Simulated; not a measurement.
# Lu2Al2O6, a composed functional: a self-consistent calculation at fixed positions

Program: an electronic-structure code (development build), plane waves with its own PAW datasets. The cell is a known structure type with other elements put in, then strained and with its atoms displaced. It was generated, and needn't be a real material.

## Input

Lengths are in Å, energies in eV and positions fractional. Keys for the starting density, mixing and convergence are left out.

```yaml
crystal:
  lattice:
    - [1.810305, 3.148809, -0.01811]
    - [-1.811664, 3.149593, -0.000988]
    - [-0.048946, -0.031522, 10.303634]
  atoms:
    - { symbol: Lu, position: [0.948288, 0.009798, 0.977347] }
    - { symbol: Lu, position: [0.963363, 0.998923, 0.461287] }
    - { symbol: Al, position: [0.299019, 0.378029, 0.25799] }
    - { symbol: Al, position: [0.611372, 0.658141, 0.756306] }
    - { symbol: O, position: [0.975373, 0.960895, 0.271158] }
    - { symbol: O, position: [0.925385, 0.013821, 0.750485] }
    - { symbol: O, position: [0.406754, 0.31305, 0.063745] }
    - { symbol: O, position: [0.688888, 0.619675, 0.579011] }
    - { symbol: O, position: [0.313231, 0.353828, 0.40752] }
    - { symbol: O, position: [0.675541, 0.649116, 0.925659] }
kpoints:
  mp_grid: { grid: [6, 6, 2], shift: [0.5, 0.5, 0.0] }
magnetization:
  spin_polarized: false
scf:
  occupations: { method: fermi_dirac, width: 0.1204 }
  lower_state_search: "off"
hamiltonian:
  pseudopotentials: { kind: paw }
  xc:
    exchange: { pbe: { weight: 1.0, kappa: 1.152, mu: 0.2545 } }
    correlation: { pbe: { weight: 1.0, beta: 0.0654 } }
basis:
  ecutwfc: 420
```

## Result

- Free energy: -34110.3949 eV per cell, -3411.0395 eV per atom (its zero depends on the PAW datasets)
- Energy extrapolated to zero smearing: -34110.3949 eV per cell
- Valence electrons: 92
- k-points at the start of the run: 36
- Spin: not polarised

Electrons near each atom are the smooth valence density's integral over a sphere (radii in Å: Lu 1.40, Al 1.40, O 0.95). The spheres may overlap, only waves up to 11 Å⁻¹ are summed, and the values aren't ionic charges.

| Atom | Electrons |
|---|---|
| Lu 1 | 23.52 |
| Lu 2 | 23.43 |
| Al 3 | 4.09 |
| Al 4 | 3.23 |
| O 5 | 5.85 |
| O 6 | 5.71 |
| O 7 | 5.80 |
| O 8 | 5.75 |
| O 9 | 6.05 |
| O 10 | 5.94 |

Long-wave Fourier components of the smooth valence density, as its integral over the cell times exp(-iG·r), in electrons:

| h k l | d, Å | Re | Im |
|---|---|---|---|
| 0 0 1 | 10.303 | 0.24 | -2.31 |
| 0 0 2 | 5.152 | 38.1 | 18.6 |
| 0 0 3 | 3.434 | 8.07 | -4.71 |
| 1 1 0 | 3.149 | 35.7 | 12.5 |
| 0 1 0 | 3.140 | 33.0 | -1.21 |
| 1 0 0 | 3.139 | 32.7 | 14.0 |
| 1 1 -1 | 3.017 | -8.89 | 2.73 |
| 1 0 -1 | 3.012 | 6.21 | 4.34 |
| 0 1 1 | 3.008 | -4.92 | -3.63 |
| 1 1 1 | 3.006 | 9.70 | -0.52 |
| 0 1 -1 | 3.000 | 6.89 | 0.60 |
| 1 0 1 | 2.993 | -12.3 | 1.18 |
| 1 1 -2 | 2.694 | 22.0 | -7.05 |
| 1 0 -2 | 2.694 | 17.0 | -6.72 |

This state isn't known to be the ground state.
